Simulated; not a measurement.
# Ge8Rh8Tm4, revPBE: a self-consistent calculation at fixed positions

Program: an electronic-structure code (development build), plane waves with its own PAW datasets. The cell is disordered. It was generated, and needn't be a real material.

## Input

Lengths are in Å, energies in eV and positions fractional. Keys for the starting density, mixing and convergence are left out.

```yaml
crystal:
  lattice:
    - [6.624234, -1.153303, 0.35502]
    - [-0.028126, 8.050971, -1.386493]
    - [-0.8481, 0.910594, 6.686642]
  atoms:
    - { symbol: Ge, position: [0.071928, 0.26359, 0.490712] }
    - { symbol: Ge, position: [0.454852, 0.240211, 0.306148] }
    - { symbol: Ge, position: [0.72344, 0.211472, 0.540242] }
    - { symbol: Ge, position: [0.517699, 0.572848, 0.232397] }
    - { symbol: Ge, position: [0.271325, 0.054737, 0.510214] }
    - { symbol: Ge, position: [0.218398, 0.723472, 0.516203] }
    - { symbol: Ge, position: [0.843117, 0.666248, 0.621554] }
    - { symbol: Ge, position: [0.051191, 0.795102, 0.084788] }
    - { symbol: Rh, position: [0.565192, 0.835642, 0.690345] }
    - { symbol: Rh, position: [0.36319, 0.329565, 0.9738] }
    - { symbol: Rh, position: [0.337411, 0.012742, 0.86903] }
    - { symbol: Rh, position: [0.059759, 0.134648, 0.112449] }
    - { symbol: Rh, position: [0.685752, 0.183167, 0.033265] }
    - { symbol: Rh, position: [0.928264, 0.894103, 0.394238] }
    - { symbol: Rh, position: [0.326066, 0.674288, 0.943891] }
    - { symbol: Rh, position: [0.709442, 0.641433, 0.94614] }
    - { symbol: Tm, position: [0.974149, 0.41318, 0.832742] }
    - { symbol: Tm, position: [0.509051, 0.911748, 0.267477] }
    - { symbol: Tm, position: [0.916399, 0.504913, 0.279941] }
    - { symbol: Tm, position: [0.444179, 0.477236, 0.60564] }
kpoints:
  mp_grid: { grid: [3, 3, 3], shift: [0.0, 0.5, 0.5] }
magnetization:
  spin_polarized: false
scf:
  occupations: { method: fermi_dirac }
  lower_state_search: "off"
hamiltonian:
  pseudopotentials: { kind: paw }
  xc: revpbe
basis:
  ecutwfc: 420
```

## Result

- Free energy: -137339.3373 eV per cell, -6866.9669 eV per atom (its zero depends on the PAW datasets)
- Energy extrapolated to zero smearing: -137338.4994 eV per cell
- Valence electrons: 340
- k-points at the start of the run: 14
- Spin: not polarised

Electrons near each atom are the smooth valence density's integral over a sphere (radii in Å: Ge 1.40, Rh 1.40, Tm 1.40). The spheres may overlap, only waves up to 11 Å⁻¹ are summed, and the values aren't ionic charges.

| Atom | Electrons |
|---|---|
| Ge 1 | 13.21 |
| Ge 2 | 13.41 |
| Ge 3 | 13.07 |
| Ge 4 | 13.18 |
| Ge 5 | 13.33 |
| Ge 6 | 13.09 |
| Ge 7 | 13.20 |
| Ge 8 | 13.05 |
| Rh 9 | 16.27 |
| Rh 10 | 16.33 |
| Rh 11 | 16.20 |
| Rh 12 | 16.11 |
| Rh 13 | 16.16 |
| Rh 14 | 16.32 |
| Rh 15 | 16.37 |
| Rh 16 | 16.49 |
| Tm 17 | 21.06 |
| Tm 18 | 21.08 |
| Tm 19 | 21.05 |
| Tm 20 | 21.12 |

Long-wave Fourier components of the smooth valence density, as its integral over the cell times exp(-iG·r), in electrons:

| h k l | d, Å | Re | Im |
|---|---|---|---|
| 0 1 0 | 8.023 | -16.1 | 5.38 |
| 0 0 1 | 6.762 | -0.49 | -12.2 |
| 1 0 0 | 6.588 | -18.4 | -7.97 |
| 1 -1 0 | 5.628 | -7.26 | -10.5 |
| 0 1 -1 | 5.310 | -1.32 | 17.4 |
| 0 1 1 | 5.042 | -12.1 | -26.4 |
| 1 0 -1 | 4.979 | -11.8 | 6.44 |
| 1 1 0 | 4.683 | -18.6 | -26.2 |
| 1 0 1 | 4.495 | 5.09 | -11.4 |
| 1 -1 -1 | 4.437 | 7.73 | 1.33 |
| 1 -1 1 | 4.223 | -21.1 | -2.71 |
| 1 1 -1 | 4.050 | -13.8 | -1.10 |
| 0 2 0 | 4.012 | -7.51 | -4.52 |
| 1 -2 0 | 3.749 | -15.5 | -7.50 |

This state isn't known to be the ground state.
